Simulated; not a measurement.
# Ta4Te5Se4Ga, PBE: a self-consistent calculation at fixed positions

Program: an electronic-structure code (development build), plane waves with its own PAW datasets. The cell is a crystal's, with a point defect. It was generated, and needn't be a real material.

## Input

Lengths are in Å, energies in eV and positions fractional. Keys for the starting density, mixing and convergence are left out.

```yaml
crystal:
  lattice:
    - [-0.033473, 5.651048, 5.482586]
    - [5.414249, 0.010345, 5.438768]
    - [5.627902, 5.820884, -0.203309]
  atoms:
    - { symbol: Ta, position: [0.607753, 0.588402, 0.577288] }
    - { symbol: Ta, position: [0.205768, 0.603245, 0.561388] }
    - { symbol: Ta, position: [0.576404, 0.580154, 0.185425] }
    - { symbol: Ta, position: [0.582512, 0.222889, 0.602872] }
    - { symbol: Te, position: [0.889855, 0.811189, 0.86941] }
    - { symbol: Te, position: [0.392084, 0.898104, 0.861079] }
    - { symbol: Te, position: [0.896099, 0.867838, 0.400646] }
    - { symbol: Te, position: [0.863576, 0.410398, 0.874434] }
    - { symbol: Se, position: [0.372644, 0.377745, 0.338925] }
    - { symbol: Se, position: [0.854866, 0.380627, 0.371686] }
    - { symbol: Se, position: [0.354377, 0.367355, 0.893095] }
    - { symbol: Se, position: [0.322818, 0.940794, 0.383418] }
    - { symbol: Ga, position: [0.989926, 0.025297, 0.969079] }
    - { symbol: Te, position: [0.054874, 0.159945, 0.667554] }
kpoints:
  mp_grid: { grid: [3, 3, 3], shift: [0.5, 0.5, 0.0] }
magnetization:
  spin_polarized: false
scf:
  occupations: { method: fermi_dirac }
  lower_state_search: "off"
hamiltonian:
  pseudopotentials: { kind: paw }
  xc: pbe
total_charge: -2
basis:
  ecutwfc: 420
```

## Result

- Free energy: -100261.4727 eV per cell, -7161.5338 eV per atom (its zero depends on the PAW datasets)
- Energy extrapolated to zero smearing: -100261.3483 eV per cell
- Valence electrons: 211
- k-points at the start of the run: 14
- Spin: not polarised

Electrons near each atom are the smooth valence density's integral over a sphere (radii in Å: Ta 1.40, Te 1.40, Se 1.40, Ga 1.40). The spheres may overlap, only waves up to 11 Å⁻¹ are summed, and the values aren't ionic charges.

| Atom | Electrons |
|---|---|
| Ta 1 | 11.22 |
| Ta 2 | 11.27 |
| Ta 3 | 11.36 |
| Ta 4 | 11.32 |
| Te 5 | 14.25 |
| Te 6 | 14.26 |
| Te 7 | 14.20 |
| Te 8 | 14.45 |
| Se 9 | 15.44 |
| Se 10 | 15.50 |
| Se 11 | 15.11 |
| Se 12 | 15.03 |
| Ga 13 | 12.97 |
| Te 14 | 14.78 |

Long-wave Fourier components of the smooth valence density, as its integral over the cell times exp(-iG·r), in electrons:

| h k l | d, Å | Re | Im |
|---|---|---|---|
| 0 0 1 | 6.703 | -20.1 | 19.6 |
| 1 0 0 | 6.442 | 3.59 | -1.50 |
| 1 1 1 | 6.384 | -6.97 | -7.79 |
| 0 1 0 | 6.367 | -9.95 | -8.04 |
| 1 0 1 | 5.727 | 9.78 | 17.5 |
| 1 1 0 | 5.557 | 20.3 | -13.3 |
| 0 1 1 | 5.532 | 14.8 | 14.3 |
| 0 1 -1 | 4.043 | 2.09 | -6.05 |
| 1 1 2 | 4.042 | 4.35 | -3.75 |
| 1 0 -1 | 4.009 | 5.80 | -9.21 |
| 2 1 1 | 3.935 | 23.0 | 2.80 |
| 1 -1 0 | 3.918 | 26.2 | -13.3 |
| 1 2 1 | 3.837 | 30.8 | -1.43 |
| 1 0 2 | 3.505 | 15.1 | 13.7 |

This state isn't known to be the ground state.
